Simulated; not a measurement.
# CaLa2Sb2, r2SCAN: a self-consistent calculation at fixed positions

Program: an electronic-structure code (development build), plane waves with its own PAW datasets. The cell is a known structure type with other elements put in, at an estimated volume, with no exact symmetry. It was generated, and needn't be a real material.

## Input

Lengths are in Å, energies in eV and positions fractional. Keys for the starting density, mixing and convergence are left out.

```yaml
crystal:
  lattice:
    - [4.99415398, 0.05868065, 0.02274847]
    - [-2.44625855, 4.32447504, 0.03986278]
    - [0.03700233, 0.0962357, 8.17155895]
  atoms:
    - { symbol: Ca, position: [0.028367, 0.049529, 0.994242] }
    - { symbol: La, position: [0.351395, 0.642115, 0.611378] }
    - { symbol: La, position: [0.698788, 0.30199, 0.377751] }
    - { symbol: Sb, position: [0.35124, 0.728999, 0.187949] }
    - { symbol: Sb, position: [0.664008, 0.300202, 0.73868] }
kpoints:
  mp_grid: { grid: [4, 4, 3], shift: [0.0, 0.0, 0.0] }
magnetization:
  spin_polarized: false
scf:
  occupations: { method: gaussian, width: 0.0449 }
  lower_state_search: "off"
hamiltonian:
  pseudopotentials: { kind: paw }
  xc: r2scan
basis:
  ecutwfc: 500
```

## Result

- Free energy: -27353.2845 eV per cell, -5470.6569 eV per atom (its zero depends on the PAW datasets)
- Energy extrapolated to zero smearing: -27353.2817 eV per cell
- Valence electrons: 62
- k-points at the start of the run: 26
- Spin: not polarised

Electrons near each atom are the smooth valence density's integral over a sphere (radii in Å: Ca 1.40, La 1.40, Sb 1.40). The spheres may overlap, only waves up to 11 Å⁻¹ are summed, and the values aren't ionic charges.

| Atom | Electrons |
|---|---|
| Ca 1 | 8.30 |
| La 2 | 8.29 |
| La 3 | 8.29 |
| Sb 4 | 13.26 |
| Sb 5 | 13.38 |

Long-wave Fourier components of the smooth valence density, as its integral over the cell times exp(-iG·r), in electrons:

| h k l | d, Å | Re | Im |
|---|---|---|---|
| 0 0 1 | 8.170 | -0.68 | 0.81 |
| 1 0 0 | 4.375 | -11.6 | 0.27 |
| 0 1 0 | 4.352 | -4.29 | -2.84 |
| 1 -1 0 | 4.288 | -15.3 | 2.52 |
| 0 0 2 | 4.085 | -10.7 | -8.87 |
| 1 0 1 | 3.888 | -2.23 | -5.85 |
| 0 1 1 | 3.879 | 23.6 | 0.37 |
| 1 0 -1 | 3.826 | 18.8 | -5.14 |
| 0 1 -1 | 3.804 | -3.75 | 6.04 |
| 1 -1 -1 | 3.803 | -0.78 | 0.08 |
| 1 -1 1 | 3.791 | 17.3 | 5.09 |
| 1 0 2 | 3.015 | 2.58 | 2.02 |
| 0 1 2 | 3.014 | 20.4 | 3.62 |
| 1 -1 -2 | 2.964 | 6.13 | -0.05 |

This state isn't known to be the ground state.
